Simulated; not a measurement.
# F8Na2Au2, a composed functional: a self-consistent calculation at fixed positions

Program: an electronic-structure code (development build), plane waves with its own PAW datasets. The cell is disordered. It was generated, and needn't be a real material.

## Input

Lengths are in Å, energies in eV and positions fractional. Keys for the starting density, mixing and convergence are left out.

```yaml
crystal:
  lattice:
    - [5.513802, -0.163681, -0.60129]
    - [-0.262953, 6.636491, 0.673374]
    - [0.474919, 0.90658, 4.774171]
  atoms:
    - { symbol: F, position: [0.470976, 0.002342, 0.730525] }
    - { symbol: F, position: [0.023654, 0.084925, 0.160862] }
    - { symbol: F, position: [0.185511, 0.887736, 0.874971] }
    - { symbol: F, position: [0.734055, 0.104418, 0.878688] }
    - { symbol: F, position: [0.663687, 0.845032, 0.525892] }
    - { symbol: F, position: [0.082497, 0.845721, 0.460655] }
    - { symbol: F, position: [0.423675, 0.955036, 0.118836] }
    - { symbol: F, position: [0.216419, 0.30638, 0.943037] }
    - { symbol: Na, position: [0.299654, 0.551727, 0.271084] }
    - { symbol: Na, position: [0.833327, 0.486057, 0.711585] }
    - { symbol: Au, position: [0.812666, 0.772577, 0.105371] }
    - { symbol: Au, position: [0.662601, 0.205759, 0.305103] }
kpoints:
  mp_grid: { grid: [3, 3, 4], shift: [0.0, 0.0, 0.5] }
magnetization:
  spin_polarized: false
scf:
  occupations: { method: fermi_dirac }
  lower_state_search: "off"
hamiltonian:
  pseudopotentials: { kind: paw }
  xc: { exchange: r2scan, correlation: pbesol }
basis:
  ecutwfc: 500
```

## Result

- Free energy: -35805.4096 eV per cell, -2983.7841 eV per atom (its zero depends on the PAW datasets)
- Energy extrapolated to zero smearing: -35805.2660 eV per cell
- Valence electrons: 112
- k-points at the start of the run: 18
- Spin: not polarised

Electrons near each atom are the smooth valence density's integral over a sphere (radii in Å: F 0.96, Na 1.40, Au 1.40). The spheres may overlap, only waves up to 11 Å⁻¹ are summed, and the values aren't ionic charges.

| Atom | Electrons |
|---|---|
| F 1 | 6.53 |
| F 2 | 6.53 |
| F 3 | 6.54 |
| F 4 | 6.65 |
| F 5 | 6.65 |
| F 6 | 6.56 |
| F 7 | 6.59 |
| F 8 | 6.58 |
| Na 9 | 8.13 |
| Na 10 | 8.20 |
| Au 11 | 17.52 |
| Au 12 | 17.50 |

Long-wave Fourier components of the smooth valence density, as the integral over the cell of the density times exp(-iG·r), in electrons:

| h k l | d, Å | Re | Im |
|---|---|---|---|
| 0 1 0 | 6.390 | 25.6 | 5.77 |
| 1 0 0 | 5.531 | -0.82 | 19.3 |
| 0 0 1 | 4.688 | 13.8 | -16.8 |
| 0 1 1 | 4.413 | 6.78 | -1.82 |
| 1 -1 0 | 4.354 | -8.36 | -5.14 |
| 1 1 0 | 4.029 | -5.06 | 14.2 |
| 1 0 1 | 3.590 | 10.6 | -2.24 |
| 1 0 -1 | 3.563 | 1.72 | -6.31 |
| 1 -1 -1 | 3.531 | 5.58 | 9.84 |
| 1 1 1 | 3.373 | 7.86 | -15.4 |
| 0 1 -1 | 3.359 | 6.74 | 0.74 |
| 0 2 0 | 3.195 | -3.70 | 6.14 |
| 0 2 1 | 3.069 | -13.9 | 15.8 |
| 1 -1 1 | 2.933 | 17.3 | -5.48 |

This state isn't known to be the ground state.
